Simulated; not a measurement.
# SSb, a composed functional: a self-consistent calculation at fixed positions

Program: an electronic-structure code (development build), plane waves with its own PAW datasets. The cell is a known structure type with other elements put in, at an estimated volume. It was generated, and needn't be a real material.

## Input

Lengths are in Å, energies in eV and positions fractional. Keys for the starting density, mixing and convergence are left out.

```yaml
crystal:
  lattice:
    - [0.0, 3.010505, 3.010505]
    - [3.010505, 0.0, 3.010505]
    - [3.010505, 3.010505, 0.0]
  atoms:
    - { symbol: S, position: [0.0, 0.0, 0.0] }
    - { symbol: Sb, position: [0.5, 0.5, 0.5] }
kpoints:
  mp_grid: { grid: [5, 5, 5], shift: [0.0, 0.0, 0.0] }
magnetization:
  spin_polarized: false
scf:
  occupations: { method: methfessel_paxton, width: 0.0606 }
  lower_state_search: "off"
hamiltonian:
  pseudopotentials: { kind: paw }
  xc: { exchange: r2scan, correlation: pbesol }
basis:
  ecutwfc: 500
```

## Result

- Free energy: -7416.2596 eV per cell, -3708.1298 eV per atom (its zero depends on the PAW datasets)
- Energy extrapolated to zero smearing: -7416.2588 eV per cell
- Valence electrons: 21
- k-points at the start of the run: 10
- Spin: not polarised

Electrons near each atom are the smooth valence density's integral over a sphere (radii in Å: S 1.32, Sb 1.40). The spheres may overlap, only waves up to 11 Å⁻¹ are summed, and the values aren't ionic charges.

| Atom | Electrons |
|---|---|
| S 1 | 5.10 |
| Sb 2 | 12.75 |

Long-wave Fourier components of the smooth valence density, as its integral over the cell times exp(-iG·r), in electrons:

| h k l | d, Å | Re | Im |
|---|---|---|---|
| 0 0 1 | 3.476 | -6.57 | 0.00 |
| 0 1 0 | 3.476 | -6.57 | 0.00 |
| 1 0 0 | 3.476 | -6.57 | 0.00 |
| 1 1 1 | 3.476 | -6.57 | 0.00 |
| 0 1 1 | 3.010 | 11.4 | 0.00 |
| 1 0 1 | 3.010 | 11.4 | 0.00 |
| 1 1 0 | 3.010 | 11.4 | 0.00 |
| 0 1 -1 | 2.129 | 7.30 | 0.00 |
| 1 0 -1 | 2.129 | 7.30 | 0.00 |
| 1 1 2 | 2.129 | 7.30 | 0.00 |
| 1 -1 0 | 2.129 | 7.30 | 0.00 |
| 1 2 1 | 2.129 | 7.30 | 0.00 |
| 2 1 1 | 2.129 | 7.30 | 0.00 |
| 0 1 2 | 1.815 | -4.83 | 0.00 |

This state isn't known to be the ground state.
